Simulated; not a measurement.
# CS, r2SCAN: a self-consistent calculation at fixed positions

Program: an electronic-structure code (development build), plane waves with its own PAW datasets. The cell is a known structure type with other elements put in, then strained and with its atoms displaced. It was generated, and needn't be a real material.

## Input

Lengths are in Å, energies in eV and positions fractional. Keys for the starting density, mixing and convergence are left out.

```yaml
crystal:
  lattice:
    - [-0.00024, 2.255769, 2.247004]
    - [2.220112, -0.022348, 2.269111]
    - [2.200281, 2.258045, -0.002517]
  atoms:
    - { symbol: C, position: [0.946498, 0.050791, 0.02709] }
    - { symbol: S, position: [0.586336, 0.464342, 0.437851] }
kpoints:
  mp_grid: { grid: [7, 7, 7], shift: [0.0, 0.5, 0.0] }
magnetization:
  spin_polarized: false
scf:
  occupations: { method: fermi_dirac, width: 0.0288 }
  lower_state_search: "off"
hamiltonian:
  pseudopotentials: { kind: paw }
  xc: r2scan
basis:
  ecutwfc: 500
```

## Result

- Free energy: -1153.8842 eV per cell, -576.9421 eV per atom (its zero depends on the PAW datasets)
- Energy extrapolated to zero smearing: -1153.8842 eV per cell
- Valence electrons: 10
- k-points at the start of the run: 172
- Spin: not polarised

Electrons near each atom are the smooth valence density's integral over a sphere (radii in Å: C 1.06, S 1.32). The spheres may overlap, only waves up to 11 Å⁻¹ are summed, and the values aren't ionic charges.

| Atom | Electrons |
|---|---|
| C 1 | 3.60 |
| S 2 | 5.49 |

Long-wave Fourier components of the smooth valence density, as the integral over the cell of the density times exp(-iG·r), in electrons:

| h k l | d, Å | Re | Im |
|---|---|---|---|
| 0 1 0 | 2.618 | -0.05 | -0.97 |
| 0 0 1 | 2.587 | 0.12 | -0.97 |
| 1 0 0 | 2.584 | 0.17 | 1.45 |
| 1 1 1 | 2.583 | -0.01 | -0.42 |
| 1 0 1 | 2.268 | 2.78 | 0.05 |
| 1 1 0 | 2.259 | 2.72 | -0.38 |
| 0 1 1 | 2.210 | 2.30 | 0.07 |
| 0 1 -1 | 1.609 | 0.70 | -0.11 |
| 2 1 1 | 1.592 | 0.63 | 0.05 |
| 1 -1 0 | 1.590 | 0.47 | 0.22 |
| 1 2 1 | 1.587 | 0.56 | -0.19 |
| 1 1 2 | 1.576 | 0.56 | -0.11 |
| 1 0 -1 | 1.573 | 0.46 | 0.15 |
| 1 -1 1 | 1.372 | 0.36 | 0.07 |

This state isn't known to be the ground state.
